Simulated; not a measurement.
# GdS2Rb, PBE: a self-consistent calculation at fixed positions

Program: an electronic-structure code (development build), plane waves with its own PAW datasets. The cell is a known structure type with other elements put in, then strained and with its atoms displaced. It was generated, and needn't be a real material.

## Input

Lengths are in Å, energies in eV and positions fractional. Keys for the starting density, mixing and convergence are left out.

```yaml
crystal:
  lattice:
    - [4.313893, -0.001708, -0.003177]
    - [-2.158426, 3.733765, 0.002417]
    - [-2.163091, 1.24686, 7.67498]
  atoms:
    - { symbol: Gd, position: [0.511145, 0.538677, 0.523779] }
    - { symbol: S, position: [0.1969, 0.794918, 0.717011] }
    - { symbol: S, position: [0.820213, 0.260332, 0.309345] }
    - { symbol: Rb, position: [0.009565, 0.97579, 0.003861] }
kpoints:
  mp_grid: { grid: [5, 5, 3], shift: [0.0, 0.0, 0.5] }
magnetization:
  spin_polarized: false
scf:
  occupations: { method: gaussian, width: 0.0432 }
  lower_state_search: "off"
hamiltonian:
  pseudopotentials: { kind: paw }
  xc: pbe
basis:
  ecutwfc: 420
```

## Result

- Free energy: -14402.8365 eV per cell, -3600.7091 eV per atom (its zero depends on the PAW datasets)
- Energy extrapolated to zero smearing: -14402.8255 eV per cell
- Valence electrons: 39
- k-points at the start of the run: 38
- Spin: not polarised

Electrons near each atom are the smooth valence density's integral over a sphere (radii in Å: Gd 1.40, S 1.32, Rb 1.40). The spheres may overlap, only waves up to 11 Å⁻¹ are summed, and the values aren't ionic charges.

| Atom | Electrons |
|---|---|
| Gd 1 | 15.68 |
| S 2 | 5.31 |
| S 3 | 5.24 |
| Rb 4 | 7.48 |

Long-wave Fourier components of the smooth valence density, as its integral over the cell times exp(-iG·r), in electrons:

| h k l | d, Å | Re | Im |
|---|---|---|---|
| 0 0 1 | 7.673 | -11.4 | 2.45 |
| 0 0 2 | 3.837 | 11.1 | -2.90 |
| 1 -1 -1 | 3.689 | -7.86 | -5.12 |
| 1 0 0 | 3.685 | -4.11 | 0.37 |
| 0 1 0 | 3.684 | -5.83 | 3.60 |
| 1 0 -1 | 3.553 | 10.0 | 0.56 |
| 1 -1 0 | 3.552 | 10.6 | 0.26 |
| 0 1 1 | 3.551 | 9.42 | -2.18 |
| 1 -1 -2 | 3.136 | 19.6 | 5.89 |
| 0 1 -1 | 3.131 | 20.5 | -0.73 |
| 1 0 1 | 3.131 | 19.4 | -3.33 |
| 1 0 -2 | 2.901 | -5.00 | -2.25 |
| 0 1 2 | 2.900 | -2.62 | 4.92 |
| 1 -1 1 | 2.899 | -2.79 | -1.06 |

A later search on this cell and these settings reached a state 8.8 meV per atom lower, so the state above isn't the ground state.
